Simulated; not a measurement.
# Ga2O4Cu2, r2SCAN +U: a self-consistent calculation at fixed positions

Program: an electronic-structure code (development build), plane waves with its own PAW datasets. The cell matches entry 1537363 of the Crystallography Open Database, at 1.043 times its volume per atom.

## Input

Lengths are in Å, energies in eV and positions fractional. Keys for the starting density, mixing and convergence are left out.

```yaml
crystal:
  lattice:
    - [11.32245191, 1.38297556, 2.62879761]
    - [5.27159152, 2.97038826, 0.0]
    - [0.77926887, -1.38297556, -2.62879761]
  atoms:
    - { symbol: Ga, position: [0.0, 0.5, 0.5] }
    - { symbol: Ga, position: [0.5, 0.5, 0.0] }
    - { symbol: O, position: [0.11, 0.11, 0.0] }
    - { symbol: O, position: [0.61, 0.11, 0.5] }
    - { symbol: O, position: [0.39, 0.89, 0.5] }
    - { symbol: O, position: [0.89, 0.89, 0.0] }
    - { symbol: Cu, position: [0.0, 0.0, 0.0] }
    - { symbol: Cu, position: [0.5, 0.0, 0.5] }
kpoints:
  mp_grid: { grid: [4, 7, 6], shift: [0.0, 0.5, 0.5] }
magnetization:
  spin_polarized: true
scf:
  occupations: { method: cold, width: 0.2779 }
hamiltonian:
  pseudopotentials: { kind: paw }
  xc: r2scan
  hubbard:
    projectors: all-electron-ortho-atomic
    sites: [{ species: Cu, l: d, u_eff: 6.52 }]
basis:
  ecutwfc: 500
```

## Result

- Free energy: -23117.2507 eV per cell, -2889.6563 eV per atom (its zero depends on the PAW datasets)
- Energy extrapolated to zero smearing: -23117.2507 eV per cell
- Valence electrons: 88
- k-points at the start of the run: 45
- Spin: collinear, with every site's spin moment under 0.01 μB

Electrons near each atom are the smooth valence density's integral over a sphere (radii in Å: Ga 1.40, O 0.95, Cu 1.40). The spheres may overlap, only waves up to 11 Å⁻¹ are summed, and the values aren't ionic charges.

| Atom | Electrons |
|---|---|
| Ga 1 | 12.56 |
| Ga 2 | 12.56 |
| O 3 | 5.77 |
| O 4 | 5.77 |
| O 5 | 5.77 |
| O 6 | 5.77 |
| Cu 7 | 18.69 |
| Cu 8 | 18.69 |

Long-wave Fourier components of the smooth valence density, as its integral over the cell times exp(-iG·r), in electrons:

| h k l | d, Å | Re | Im |
|---|---|---|---|
| 2 1 0 | 5.785 | 1.38 | 0.00 |
| 4 2 0 | 2.893 | 37.0 | 0.00 |
| 0 1 0 | 2.629 | 23.3 | 0.00 |
| 1 0 -1 | 2.629 | 23.3 | 0.00 |
| 1 0 1 | 2.629 | 23.3 | 0.00 |
| 2 0 0 | 2.543 | 46.3 | 0.00 |
| 1 1 1 | 2.543 | 46.3 | 0.00 |
| 1 1 -1 | 2.543 | 46.3 | 0.00 |
| 3 1 1 | 2.267 | 27.3 | 0.00 |
| 3 1 -1 | 2.267 | 27.3 | 0.00 |
| 2 2 0 | 2.267 | 27.3 | 0.00 |
| 4 1 0 | 2.111 | -3.02 | 0.00 |
| 3 2 1 | 2.111 | -3.02 | 0.00 |
| 3 2 -1 | 2.111 | -3.02 | 0.00 |

This state isn't known to be the ground state.
